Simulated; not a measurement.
# Cs3F6Ca, a composed functional: a self-consistent calculation at fixed positions

Program: an electronic-structure code (development build), plane waves with its own PAW datasets. The cell is a known structure type with other elements put in, then strained and with its atoms displaced. It was generated, and needn't be a real material.

## Input

Lengths are in Å, energies in eV and positions fractional. Keys for the starting density, mixing and convergence are left out.

```yaml
crystal:
  lattice:
    - [-0.052997, 4.869324, 4.820064]
    - [4.796941, -0.080418, 4.847485]
    - [4.821951, 4.921756, -0.105428]
  atoms:
    - { symbol: Cs, position: [0.261051, 0.241187, 0.23102] }
    - { symbol: Cs, position: [0.740063, 0.732147, 0.747057] }
    - { symbol: Cs, position: [0.50343, 0.512214, 0.473166] }
    - { symbol: F, position: [0.818036, 0.160108, 0.216262] }
    - { symbol: F, position: [0.19618, 0.835415, 0.18802] }
    - { symbol: F, position: [0.226156, 0.794233, 0.800271] }
    - { symbol: F, position: [0.815358, 0.192704, 0.789907] }
    - { symbol: F, position: [0.191853, 0.216499, 0.79603] }
    - { symbol: F, position: [0.780864, 0.813644, 0.182674] }
    - { symbol: Ca, position: [0.992122, 0.972343, 0.985101] }
kpoints:
  mp_grid: { grid: [3, 3, 3], shift: [0.0, 0.5, 0.0] }
magnetization:
  spin_polarized: false
scf:
  occupations: { method: fermi_dirac, width: 0.0214 }
  lower_state_search: "off"
hamiltonian:
  pseudopotentials: { kind: paw }
  xc: { exchange: { pbe: 0.23, slater: 0.77 }, correlation: lyp }
basis:
  ecutwfc: 420
```

## Result

- Free energy: -22989.7178 eV per cell, -2298.9718 eV per atom (its zero depends on the PAW datasets)
- Energy extrapolated to zero smearing: -22989.7017 eV per cell
- Valence electrons: 79
- k-points at the start of the run: 14
- Spin: not polarised

Electrons near each atom are the smooth valence density's integral over a sphere (radii in Å: Cs 1.40, F 0.96, Ca 1.40). The spheres may overlap, only waves up to 11 Å⁻¹ are summed, and the values aren't ionic charges.

| Atom | Electrons |
|---|---|
| Cs 1 | 6.63 |
| Cs 2 | 6.63 |
| Cs 3 | 6.65 |
| F 4 | 6.59 |
| F 5 | 6.60 |
| F 6 | 6.71 |
| F 7 | 6.68 |
| F 8 | 6.57 |
| F 9 | 6.71 |
| Ca 10 | 10.43 |

Long-wave Fourier components of the smooth valence density, as its integral over the cell times exp(-iG·r), in electrons:

| h k l | d, Å | Re | Im |
|---|---|---|---|
| 0 0 1 | 5.711 | 14.9 | 0.20 |
| 0 1 0 | 5.671 | 16.6 | 1.71 |
| 1 0 0 | 5.631 | 13.3 | 0.14 |
| 1 1 1 | 5.550 | 13.4 | 1.90 |
| 1 0 1 | 4.934 | 17.6 | 0.36 |
| 1 1 0 | 4.885 | 16.9 | -1.25 |
| 0 1 1 | 4.835 | 17.9 | -0.71 |
| 0 1 -1 | 3.519 | 11.9 | 4.82 |
| 1 0 -1 | 3.465 | 9.95 | -2.12 |
| 1 -1 0 | 3.464 | 12.8 | 2.97 |
| 1 1 2 | 3.443 | 9.36 | 7.37 |
| 2 1 1 | 3.425 | 8.88 | 0.78 |
| 1 2 1 | 3.409 | 9.89 | 2.66 |
| 1 -1 1 | 2.990 | 1.37 | -2.64 |

This state isn't known to be the ground state.
